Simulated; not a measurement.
# Bi2PrClO4, r2SCAN: a self-consistent calculation at fixed positions

Program: an electronic-structure code (development build), plane waves with its own PAW datasets. The cell is a known structure type with other elements put in, at an estimated volume. It was generated, and needn't be a real material.

## Input

Lengths are in Å, energies in eV and positions fractional. Keys for the starting density, mixing and convergence are left out.

```yaml
crystal:
  lattice:
    - [3.860206, 0.0, 0.0]
    - [0.0, 3.860206, 0.0]
    - [0.0, 0.0, 9.049794]
  atoms:
    - { symbol: Bi, position: [0.5, 0.5, 0.7234] }
    - { symbol: Bi, position: [0.5, 0.5, 0.2766] }
    - { symbol: Pr, position: [0.0, 0.0, 0.0] }
    - { symbol: Cl, position: [0.0, 0.0, 0.5] }
    - { symbol: O, position: [0.5, 0.0, 0.84] }
    - { symbol: O, position: [0.0, 0.5, 0.84] }
    - { symbol: O, position: [0.5, 0.0, 0.16] }
    - { symbol: O, position: [0.0, 0.5, 0.16] }
kpoints:
  mp_grid: { grid: [5, 5, 2], shift: [0.5, 0.5, 0.0] }
magnetization:
  spin_polarized: false
scf:
  occupations: { method: fermi_dirac }
  lower_state_search: standard
hamiltonian:
  pseudopotentials: { kind: paw }
  xc: r2scan
basis:
  ecutwfc: 500
```

## Result

- Free energy: -35134.1219 eV per cell, -4391.7652 eV per atom (its zero depends on the PAW datasets)
- Energy extrapolated to zero smearing: -35133.9616 eV per cell
- Valence electrons: 74
- k-points at the start of the run: 26 (the crystal's symmetry wasn't imposed)
- Spin: not polarised

Electrons near each atom are the smooth valence density's integral over a sphere (radii in Å: Bi 1.40, Pr 1.40, Cl 1.28, O 0.95). The spheres may overlap, only waves up to 11 Å⁻¹ are summed, and the values aren't ionic charges.

| Atom | Electrons |
|---|---|
| Bi 1 | 12.77 |
| Bi 2 | 12.77 |
| Pr 3 | 10.46 |
| Cl 4 | 6.20 |
| O 5 | 5.76 |
| O 6 | 5.76 |
| O 7 | 5.76 |
| O 8 | 5.76 |

Long-wave Fourier components of the smooth valence density, as its integral over the cell times exp(-iG·r), in electrons:

| h k l | d, Å | Re | Im |
|---|---|---|---|
| 0 0 1 | 9.050 | 13.0 | 0.00 |
| 0 0 2 | 4.525 | -15.7 | 0.00 |
| 0 1 0 | 3.860 | -7.19 | 0.00 |
| 1 0 0 | 3.860 | -7.19 | 0.00 |
| 0 1 1 | 3.551 | 5.75 | 0.00 |
| 0 1 -1 | 3.551 | 5.75 | 0.00 |
| 1 0 1 | 3.551 | 5.75 | 0.00 |
| 1 0 -1 | 3.551 | 5.75 | 0.00 |
| 0 0 3 | 3.017 | -8.41 | 0.00 |
| 0 1 2 | 2.937 | 23.3 | 0.00 |
| 0 1 -2 | 2.937 | 23.3 | 0.00 |
| 1 0 2 | 2.937 | 23.3 | 0.00 |
| 1 0 -2 | 2.937 | 23.3 | 0.00 |
| 1 1 0 | 2.730 | 5.00 | 0.00 |

This state isn't known to be the ground state.
